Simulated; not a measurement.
# W2Cu2O8, PBE +U: a self-consistent calculation at fixed positions

Program: an electronic-structure code (development build), plane waves with its own PAW datasets. The cell matches entry 4000807 of the Crystallography Open Database, at 1.000 times its volume per atom.

## Input

Lengths are in Å, energies in eV and positions fractional. Keys for the starting density, mixing and convergence are left out.

```yaml
crystal:
  lattice:
    - [4.54171014, 0.0, 0.0]
    - [0.01524903, 5.46063149, 0.0]
    - [0.27797226, -0.04422718, 4.97172269]
  atoms:
    - { symbol: W, position: [0.0, 0.1867, 0.25] }
    - { symbol: W, position: [0.0, 0.8133, 0.75] }
    - { symbol: Cu, position: [0.5, 0.6701, 0.25] }
    - { symbol: Cu, position: [0.5, 0.3299, 0.75] }
    - { symbol: O, position: [0.253, 0.397, 0.3852] }
    - { symbol: O, position: [0.747, 0.397, 0.1148] }
    - { symbol: O, position: [0.747, 0.603, 0.6148] }
    - { symbol: O, position: [0.253, 0.603, 0.8852] }
    - { symbol: O, position: [0.226, 0.897, 0.4263] }
    - { symbol: O, position: [0.774, 0.897, 0.0737] }
    - { symbol: O, position: [0.774, 0.103, 0.5737] }
    - { symbol: O, position: [0.226, 0.103, 0.9263] }
kpoints:
  mp_grid: { grid: [4, 4, 4], shift: [0.0, 0.0, 0.0] }
magnetization:
  spin_polarized: true
scf:
  occupations: { method: tetrahedron }
hamiltonian:
  pseudopotentials: { kind: paw }
  xc: pbe
  hubbard:
    projectors: all-electron-ortho-atomic
    sites: [{ species: Cu, l: d, u: 5.23, j: 0.87 }]
basis:
  ecutwfc: 420
```

## Result

- Free energy: -38556.5124 eV per cell, -3213.0427 eV per atom (its zero depends on the PAW datasets)
- Valence electrons: 114
- k-points at the start of the run: 36 (the crystal's symmetry wasn't imposed)
- Spin: collinear
- Total spin moment of the cell: about 0.0 μB

Electrons near each atom are the smooth valence density's integral over a sphere (radii in Å: W 1.40, Cu 1.40, O 0.95). The spheres may overlap, only waves up to 11 Å⁻¹ are summed, and the values aren't ionic charges. The spin moments are the program's own, from other spheres that don't overlap.

| Atom | Electrons | Spin moment, μB |
|---|---|---|
| W 1 | 13.69 | -0.01 |
| W 2 | 13.69 | 0.01 |
| Cu 3 | 19.09 | -0.67 |
| Cu 4 | 19.09 | 0.67 |
| O 5 | 5.81 | -0.05 |
| O 6 | 5.81 | -0.05 |
| O 7 | 5.81 | 0.05 |
| O 8 | 5.81 | 0.05 |
| O 9 | 5.81 | -0.04 |
| O 10 | 5.81 | -0.04 |
| O 11 | 5.81 | 0.04 |
| O 12 | 5.81 | 0.04 |

Long-wave Fourier components of the smooth valence density, as its integral over the cell times exp(-iG·r), in electrons:

| h k l | d, Å | Re | Im |
|---|---|---|---|
| 0 1 0 | 5.460 | -8.02 | 0.00 |
| 1 0 0 | 4.535 | -10.3 | 0.00 |
| 0 1 -1 | 3.693 | -8.84 | 0.00 |
| 0 1 1 | 3.660 | 8.88 | 0.00 |
| 1 1 0 | 3.494 | 23.6 | 0.00 |
| 1 -1 0 | 3.483 | 23.6 | 0.00 |
| 1 -1 1 | 2.920 | 38.2 | 0.00 |
| 1 1 1 | 2.910 | -38.1 | 0.00 |
| 1 1 -1 | 2.810 | 34.6 | 0.00 |
| 1 -1 -1 | 2.790 | -34.4 | 0.00 |
| 0 2 0 | 2.730 | -14.8 | 0.00 |
| 0 0 2 | 2.486 | -26.2 | 0.00 |
| 0 2 -1 | 2.402 | 13.4 | 0.00 |
| 0 2 1 | 2.384 | -13.4 | 0.00 |

This state isn't known to be the ground state.
